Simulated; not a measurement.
# P2Pd2Sr, a composed functional: a self-consistent calculation at fixed positions

Program: an electronic-structure code (development build), plane waves with its own PAW datasets. The cell is a crystal's, with a point defect. It was generated, and needn't be a real material.

## Input

Lengths are in Å, energies in eV and positions fractional. Keys for the starting density, mixing and convergence are left out.

```yaml
crystal:
  lattice:
    - [0.009003, 4.207764, -0.01512]
    - [4.195058, 0.009003, 0.002014]
    - [2.099723, 2.125708, -4.812119]
  atoms:
    - { symbol: P, position: [0.392386, 0.380532, 0.223967] }
    - { symbol: Pd, position: [0.621474, 0.573864, 0.790638] }
    - { symbol: P, position: [0.759635, 0.255685, 0.504781] }
    - { symbol: Pd, position: [0.262381, 0.784715, 0.492189] }
    - { symbol: Sr, position: [0.973365, 0.013467, 0.986158] }
kpoints:
  mp_grid: { grid: [5, 5, 4], shift: [0.5, 0.5, 0.5] }
magnetization:
  spin_polarized: false
scf:
  occupations: { method: fermi_dirac }
  lower_state_search: "off"
hamiltonian:
  pseudopotentials: { kind: paw }
  xc: { exchange: { pbe: 0.1, b88: 0.9 }, correlation: lyp }
basis:
  ecutwfc: 420
```

## Result

- Free energy: -19047.1192 eV per cell, -3809.4238 eV per atom (its zero depends on the PAW datasets)
- Energy extrapolated to zero smearing: -19047.0800 eV per cell
- Valence electrons: 56
- k-points at the start of the run: 50
- Spin: not polarised

Electrons near each atom are the smooth valence density's integral over a sphere (radii in Å: P 1.39, Pd 1.40, Sr 1.40). The spheres may overlap, only waves up to 11 Å⁻¹ are summed, and the values aren't ionic charges.

| Atom | Electrons |
|---|---|
| P 1 | 5.18 |
| Pd 2 | 17.87 |
| P 3 | 4.63 |
| Pd 4 | 17.57 |
| Sr 5 | 8.21 |

Long-wave Fourier components of the smooth valence density, as its integral over the cell times exp(-iG·r), in electrons:

| h k l | d, Å | Re | Im |
|---|---|---|---|
| 0 0 1 | 4.806 | -6.98 | 11.2 |
| 1 0 1 | 3.865 | -7.75 | 7.20 |
| 0 1 0 | 3.846 | -5.38 | 14.5 |
| 1 0 0 | 3.844 | -7.01 | -2.19 |
| 0 1 1 | 3.843 | -7.32 | -19.5 |
| 1 1 1 | 2.977 | 4.76 | 4.94 |
| 1 -1 0 | 2.964 | 3.92 | -3.99 |
| 1 0 2 | 2.558 | 7.40 | -16.4 |
| 0 1 -1 | 2.547 | 3.60 | -0.36 |
| 0 1 2 | 2.545 | 10.9 | 1.84 |
| 1 0 -1 | 2.540 | 10.3 | 16.9 |
| 1 1 2 | 2.536 | 16.4 | 7.53 |
| 1 -1 1 | 2.530 | 19.8 | 10.4 |
| 1 1 0 | 2.526 | 17.9 | -11.0 |

This state isn't known to be the ground state.
